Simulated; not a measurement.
# BrH3Be2, PBE: a self-consistent calculation at fixed positions

Program: an electronic-structure code (development build), plane waves with its own PAW datasets. The cell is a known structure type with other elements put in, at an estimated volume. It was generated, and needn't be a real material.

## Input

Lengths are in Å, energies in eV and positions fractional. Keys for the starting density, mixing and convergence are left out.

```yaml
crystal:
  lattice:
    - [1.831624, 3.172466, 0.0]
    - [-1.831624, 3.172466, 0.0]
    - [0.0, 0.0, 6.21201]
  atoms:
    - { symbol: Br, position: [0.0, 0.0, 0.5] }
    - { symbol: H, position: [0.3333, 0.3334, 0.1455] }
    - { symbol: H, position: [0.6667, 0.6666, 0.8545] }
    - { symbol: H, position: [0.0, 0.0, 0.0] }
    - { symbol: Be, position: [0.3333, 0.3334, 0.80057] }
    - { symbol: Be, position: [0.6667, 0.6666, 0.19943] }
kpoints:
  mp_grid: { grid: [6, 6, 3], shift: [0.0, 0.0, 0.5] }
magnetization:
  spin_polarized: false
scf:
  occupations: { method: fermi_dirac, width: 0.0192 }
  lower_state_search: "off"
hamiltonian:
  pseudopotentials: { kind: paw }
  xc: pbe
basis:
  ecutwfc: 420
```

## Result

- Free energy: -3011.3197 eV per cell, -501.8866 eV per atom (its zero depends on the PAW datasets)
- Energy extrapolated to zero smearing: -3011.3174 eV per cell
- Valence electrons: 14
- k-points at the start of the run: 34
- Spin: not polarised

Electrons near each atom are the smooth valence density's integral over a sphere (radii in Å: Br 1.40, H 0.66, Be 1.31). The spheres may overlap, only waves up to 11 Å⁻¹ are summed, and the values aren't ionic charges.

| Atom | Electrons |
|---|---|
| Br 1 | 6.02 |
| H 2 | 0.56 |
| H 3 | 0.56 |
| H 4 | 0.51 |
| Be 5 | 1.07 |
| Be 6 | 1.07 |

Long-wave Fourier components of the smooth valence density, as its integral over the cell times exp(-iG·r), in electrons:

| h k l | d, Å | Re | Im |
|---|---|---|---|
| 0 0 1 | 6.212 | -2.74 | 0.00 |
| 1 0 0 | 3.172 | 2.70 | 0.00 |
| 1 1 0 | 3.172 | 2.70 | 0.00 |
| 0 1 0 | 3.172 | 2.70 | 0.00 |
| 0 0 2 | 3.106 | 2.74 | 0.00 |
| 1 0 1 | 2.825 | -2.85 | 0.00 |
| 1 0 -1 | 2.825 | -1.87 | 0.00 |
| 1 1 1 | 2.825 | -1.87 | 0.00 |
| 1 1 -1 | 2.825 | -2.85 | 0.00 |
| 0 1 1 | 2.825 | -2.85 | 0.00 |
| 0 1 -1 | 2.825 | -1.88 | 0.00 |
| 1 0 2 | 2.219 | 1.05 | 0.00 |
| 1 0 -2 | 2.219 | 2.62 | 0.00 |
| 1 1 2 | 2.219 | 2.62 | 0.00 |

This state isn't known to be the ground state.
